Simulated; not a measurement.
# LuAl2Si2, PBE: a self-consistent calculation at fixed positions

Program: an electronic-structure code (development build), plane waves with its own PAW datasets. The cell is a known structure type with other elements put in, then strained and with its atoms displaced. It was generated, and needn't be a real material.

## Input

Lengths are in Å, energies in eV and positions fractional. Keys for the starting density, mixing and convergence are left out.

```yaml
crystal:
  lattice:
    - [4.148467, 0.08987, -0.002368]
    - [-1.996403, 3.502336, -0.029161]
    - [-0.003722, -0.055073, 6.377126]
  atoms:
    - { symbol: Lu, position: [0.990412, 0.973276, 0.07592] }
    - { symbol: Al, position: [0.322528, 0.656579, 0.69862] }
    - { symbol: Al, position: [0.695544, 0.337329, 0.341691] }
    - { symbol: Si, position: [0.319242, 0.60185, 0.233978] }
    - { symbol: Si, position: [0.728271, 0.366486, 0.741629] }
kpoints:
  mp_grid: { grid: [5, 5, 3], shift: [0.5, 0.5, 0.0] }
magnetization:
  spin_polarized: false
scf:
  occupations: { method: fermi_dirac }
  lower_state_search: "off"
hamiltonian:
  pseudopotentials: { kind: paw }
  xc: pbe
basis:
  ecutwfc: 420
```

## Result

- Free energy: -17078.7067 eV per cell, -3415.7413 eV per atom (its zero depends on the PAW datasets)
- Energy extrapolated to zero smearing: -17078.6739 eV per cell
- Valence electrons: 39
- k-points at the start of the run: 38
- Spin: not polarised

Electrons near each atom are the smooth valence density's integral over a sphere (radii in Å: Lu 1.40, Al 1.40, Si 1.40). The spheres may overlap, only waves up to 11 Å⁻¹ are summed, and the values aren't ionic charges.

| Atom | Electrons |
|---|---|
| Lu 1 | 23.18 |
| Al 2 | 2.24 |
| Al 3 | 2.36 |
| Si 4 | 3.80 |
| Si 5 | 3.57 |

Long-wave Fourier components of the smooth valence density, as its integral over the cell times exp(-iG·r), in electrons:

| h k l | d, Å | Re | Im |
|---|---|---|---|
| 0 0 1 | 6.376 | 18.4 | -10.2 |
| 1 0 0 | 3.648 | 17.3 | 1.38 |
| 0 1 0 | 3.544 | 15.1 | 2.84 |
| 1 -1 0 | 3.512 | 16.2 | -1.59 |
| 0 0 2 | 3.188 | 6.81 | -14.8 |
| 1 0 -1 | 3.180 | 16.8 | 8.46 |
| 1 0 1 | 3.154 | 14.8 | -7.24 |
| 0 1 -1 | 3.121 | 13.5 | 10.7 |
| 1 -1 1 | 3.087 | 16.1 | -9.91 |
| 0 1 1 | 3.076 | 17.5 | -4.92 |
| 1 -1 -1 | 3.066 | 15.2 | 7.11 |
| 1 0 -2 | 2.412 | 8.19 | 12.6 |
| 0 1 -2 | 2.391 | 7.08 | 13.2 |
| 1 0 2 | 2.390 | 9.37 | -11.4 |

This state isn't known to be the ground state.
